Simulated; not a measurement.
# F, PBEsol: a self-consistent calculation at fixed positions

Program: an electronic-structure code (development build), plane waves with its own PAW datasets. The system is an isolated atom, molecule or cluster in a periodic box.

## Input

Lengths are in Å, energies in eV and positions fractional. Keys for the starting density, mixing and convergence are left out.

```yaml
crystal:
  lattice:
    - [10.582182, 0.0, 0.0]
    - [0.0, 8.355928, 0.0]
    - [0.0, 0.0, 10.577066]
  atoms:
    - { symbol: F, position: [0.841533, 0.554927, 0.399556] }
kpoints:
  mp_grid: { grid: [1, 1, 1], shift: [0.0, 0.0, 0.0] }
magnetization:
  spin_polarized: false
scf:
  occupations: { method: fermi_dirac }
  lower_state_search: "off"
hamiltonian:
  pseudopotentials: { kind: paw }
  xc: pbesol
basis:
  ecutwfc: 420
```

## Result

- Free energy: -795.9569 eV per cell, -795.9569 eV per atom (its zero depends on the PAW datasets)
- Energy extrapolated to zero smearing: -795.8217 eV per cell
- Valence electrons: 7
- k-points at the start of the run: 1
- Spin: not polarised

Electrons near each atom are the smooth valence density's integral over a sphere (radii in Å: F 0.96). The spheres may overlap, only waves up to 11 Å⁻¹ are summed, and the values aren't ionic charges.

| Atom | Electrons |
|---|---|
| F 1 | 6.24 |

Long-wave Fourier components of the smooth valence density, as its integral over the cell times exp(-iG·r), in electrons:

| h k l | d, Å | Re | Im |
|---|---|---|---|
| 1 0 0 | 10.582 | 3.71 | 5.73 |
| 0 0 1 | 10.577 | -5.51 | -4.03 |
| 0 1 0 | 8.356 | -6.33 | 2.28 |
| 1 0 1 | 7.481 | 0.37 | -6.65 |
| 1 0 -1 | 7.481 | -6.22 | -2.37 |
| 1 1 0 | 6.558 | -5.22 | -3.98 |
| 1 -1 0 | 6.558 | -1.50 | -6.39 |
| 0 1 1 | 6.557 | 6.30 | 1.85 |
| 0 1 -1 | 6.557 | 3.68 | -5.44 |
| 1 1 1 | 5.574 | 1.83 | 6.14 |
| 1 1 -1 | 5.574 | 6.41 | 0.12 |
| 1 -1 1 | 5.574 | -2.50 | 5.90 |
| 1 -1 -1 | 5.574 | 4.86 | 4.18 |
| 2 0 0 | 5.291 | -2.59 | 5.80 |

This state isn't known to be the ground state.
